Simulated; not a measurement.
# Ni5F30Pt5, PBE: a self-consistent calculation at fixed positions

Program: an electronic-structure code (development build), plane waves with its own PAW datasets. The cell is a slab in vacuum. It was generated, and needn't be a real material.

## Input

Lengths are in Å, energies in eV and positions fractional. Keys for the starting density, mixing and convergence are left out.

```yaml
crystal:
  lattice:
    - [5.122715, 0.0, 0.0]
    - [-0.077787, -5.320849, 0.0]
    - [0.0, 0.0, 34.46380274]
  atoms:
    - { symbol: Ni, position: [0.346055, 0.637172, 0.259933] }
    - { symbol: Ni, position: [0.819658, 0.052047, 0.37392951] }
    - { symbol: Ni, position: [0.34856, 0.447796, 0.47954361] }
    - { symbol: Ni, position: [0.813698, 0.849759, 0.59300211] }
    - { symbol: Ni, position: [0.316279, 0.296122, 0.69649763] }
    - { symbol: F, position: [0.017273, 0.83152, 0.24742511] }
    - { symbol: F, position: [0.508801, 0.242853, 0.36180081] }
    - { symbol: F, position: [0.015762, 0.690306, 0.4720024] }
    - { symbol: F, position: [0.517459, 0.091022, 0.58042812] }
    - { symbol: F, position: [0.023665, 0.492246, 0.69081969] }
    - { symbol: F, position: [0.975781, 0.085793, 0.31757564] }
    - { symbol: F, position: [0.428298, 0.459357, 0.41926564] }
    - { symbol: F, position: [0.981648, 0.923736, 0.5333921] }
    - { symbol: F, position: [0.484258, 0.338544, 0.6461439] }
    - { symbol: F, position: [0.92537, 0.743513, 0.74918119] }
    - { symbol: F, position: [0.561341, 0.924984, 0.27698202] }
    - { symbol: F, position: [0.005483, 0.294357, 0.38487352] }
    - { symbol: F, position: [0.532153, 0.796852, 0.49732745] }
    - { symbol: F, position: [0.038143, 0.183961, 0.60427821] }
    - { symbol: F, position: [0.545141, 0.604099, 0.71827168] }
    - { symbol: F, position: [0.683222, 0.446335, 0.27520918] }
    - { symbol: F, position: [0.172701, 0.858444, 0.38245858] }
    - { symbol: F, position: [0.663237, 0.243437, 0.49508424] }
    - { symbol: F, position: [0.162558, 0.703017, 0.60084804] }
    - { symbol: F, position: [0.670098, 0.117828, 0.7127366] }
    - { symbol: F, position: [0.202301, 0.600018, 0.31912659] }
    - { symbol: F, position: [0.695657, 0.009964, 0.42649529] }
    - { symbol: F, position: [0.201957, 0.425527, 0.54410663] }
    - { symbol: F, position: [0.705855, 0.842962, 0.64786354] }
    - { symbol: F, position: [0.193709, 0.266059, 0.75336442] }
    - { symbol: F, position: [0.166309, 0.333009, 0.24663558] }
    - { symbol: F, position: [0.623846, 0.746326, 0.35904771] }
    - { symbol: F, position: [0.160321, 0.152502, 0.46704105] }
    - { symbol: F, position: [0.625064, 0.598267, 0.57021968] }
    - { symbol: F, position: [0.157049, 0.98889, 0.68485982] }
    - { symbol: Pt, position: [0.846779, 0.122206, 0.25859786] }
    - { symbol: Pt, position: [0.3264, 0.560358, 0.37355868] }
    - { symbol: Pt, position: [0.826068, 0.967586, 0.48000183] }
    - { symbol: Pt, position: [0.311089, 0.392732, 0.59170649] }
    - { symbol: Pt, position: [0.831817, 0.801395, 0.69610704] }
kpoints:
  mp_grid: { grid: [4, 4, 1], shift: [0.5, 0.5, 0.0] }
magnetization:
  spin_polarized: false
scf:
  occupations: { method: fermi_dirac }
  lower_state_search: "off"
hamiltonian:
  pseudopotentials: { kind: paw }
  xc: pbe
efield:
  axis: 3
  dipole_correction: true
basis:
  ecutwfc: 420
```

## Result

- Free energy: -116026.7236 eV per cell, -2900.6681 eV per atom (its zero depends on the PAW datasets)
- Energy extrapolated to zero smearing: -116026.1014 eV per cell
- Valence electrons: 390
- k-points at the start of the run: 8
- Spin: not polarised

Electrons near each atom are the smooth valence density's integral over a sphere (radii in Å: Ni 1.38, F 0.96, Pt 1.40). The spheres may overlap, only waves up to 11 Å⁻¹ are summed, and the values aren't ionic charges.

| Atom | Electrons |
|---|---|
| Ni 1 | 17.41 |
| Ni 2 | 18.53 |
| Ni 3 | 17.30 |
| Ni 4 | 17.69 |
| Ni 5 | 17.79 |
| F 6 | 6.78 |
| F 7 | 6.72 |
| F 8 | 6.82 |
| F 9 | 6.70 |
| F 10 | 6.75 |
| F 11 | 6.61 |
| F 12 | 6.86 |
| F 13 | 6.64 |
| F 14 | 6.67 |
| F 15 | 6.62 |
| F 16 | 6.73 |
| F 17 | 6.81 |
| F 18 | 6.75 |
| F 19 | 6.78 |
| F 20 | 6.65 |
| F 21 | 6.66 |
| F 22 | 6.79 |
| F 23 | 6.84 |
| F 24 | 6.77 |
| F 25 | 6.65 |
| F 26 | 6.68 |
| F 27 | 6.72 |
| F 28 | 6.84 |
| F 29 | 6.83 |
| F 30 | 6.48 |
| F 31 | 6.71 |
| F 32 | 6.75 |
| F 33 | 6.72 |
| F 34 | 6.71 |
| F 35 | 6.73 |
| Pt 36 | 17.36 |
| Pt 37 | 18.05 |
| Pt 38 | 18.13 |
| Pt 39 | 18.03 |
| Pt 40 | 17.77 |

Long-wave Fourier components of the smooth valence density, as its integral over the cell times exp(-iG·r), in electrons:

| h k l | d, Å | Re | Im |
|---|---|---|---|
| 0 0 1 | 34.464 | -226 | -12.6 |
| 0 0 2 | 17.232 | -33.5 | -6.52 |
| 0 0 3 | 11.488 | 72.3 | 13.4 |
| 0 0 4 | 8.616 | 30.7 | 15.4 |
| 0 0 5 | 6.893 | -33.1 | -17.9 |
| 0 0 6 | 5.744 | -40.5 | -26.9 |
| 0 1 0 | 5.321 | 4.77 | 0.96 |
| 0 1 1 | 5.258 | -4.29 | -4.22 |
| 0 1 -1 | 5.258 | -6.08 | 5.09 |
| 1 0 0 | 5.122 | 5.81 | -4.25 |
| 0 1 2 | 5.084 | 8.60 | 2.48 |
| 0 1 -2 | 5.084 | -0.74 | -7.17 |
| 1 0 1 | 5.066 | 2.91 | 2.35 |
| 1 0 -1 | 5.066 | 5.09 | -1.39 |

This state isn't known to be the ground state.
